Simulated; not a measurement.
# SeCdO4, r2SCAN: a self-consistent calculation at fixed positions

Program: an electronic-structure code (development build), plane waves with its own PAW datasets. The cell is a known structure type with other elements put in, at an estimated volume. It was generated, and needn't be a real material.

## Input

Lengths are in Å, energies in eV and positions fractional. Keys for the starting density, mixing and convergence are left out.

```yaml
crystal:
  lattice:
    - [0.0, 5.015343, 0.0]
    - [5.015343, 0.0, 0.0]
    - [2.507672, 2.507672, -3.85366]
  atoms:
    - { symbol: Se, position: [0.0, 0.0, 0.0] }
    - { symbol: Cd, position: [0.75, 0.25, 0.5] }
    - { symbol: O, position: [0.364, 0.002, 0.74] }
    - { symbol: O, position: [0.998, 0.104, 0.26] }
    - { symbol: O, position: [0.896, 0.258, 0.74] }
    - { symbol: O, position: [0.742, 0.636, 0.26] }
kpoints:
  mp_grid: { grid: [4, 4, 5], shift: [0.5, 0.5, 0.0] }
magnetization:
  spin_polarized: false
scf:
  occupations: { method: fermi_dirac }
  lower_state_search: "off"
hamiltonian:
  pseudopotentials: { kind: paw }
  xc: r2scan
basis:
  ecutwfc: 500
```

## Result

- Free energy: -16008.4741 eV per cell, -2668.0790 eV per atom (its zero depends on the PAW datasets)
- Energy extrapolated to zero smearing: -16008.4741 eV per cell
- Valence electrons: 60
- k-points at the start of the run: 40
- Spin: not polarised

Electrons near each atom are the smooth valence density's integral over a sphere (radii in Å: Se 1.40, Cd 1.40, O 0.95). The spheres may overlap, only waves up to 11 Å⁻¹ are summed, and the values aren't ionic charges.

| Atom | Electrons |
|---|---|
| Se 1 | 17.90 |
| Cd 2 | 21.31 |
| O 3 | 5.99 |
| O 4 | 5.99 |
| O 5 | 5.99 |
| O 6 | 5.99 |

Long-wave Fourier components of the smooth valence density, as the integral over the cell of the density times exp(-iG·r), in electrons:

| h k l | d, Å | Re | Im |
|---|---|---|---|
| 0 1 1 | 4.204 | 18.1 | 20.4 |
| 1 0 1 | 4.204 | 18.1 | -20.4 |
| 0 1 0 | 4.204 | 18.1 | -20.4 |
| 1 0 0 | 4.204 | 18.1 | 20.4 |
| 0 0 1 | 3.854 | -4.64 | 0.00 |
| 1 1 1 | 3.546 | -1.90 | 0.00 |
| 1 -1 0 | 3.546 | -1.90 | 0.00 |
| 1 1 0 | 2.610 | 21.7 | -11.7 |
| 1 1 2 | 2.610 | 21.7 | 11.7 |
| 1 -1 1 | 2.610 | 21.7 | -11.7 |
| 1 -1 -1 | 2.610 | 21.7 | 11.7 |
| 0 2 1 | 2.508 | 13.2 | 0.00 |
| 2 0 1 | 2.508 | 13.2 | 0.00 |
| 0 1 2 | 2.287 | 4.27 | -8.02 |

This state isn't known to be the ground state.
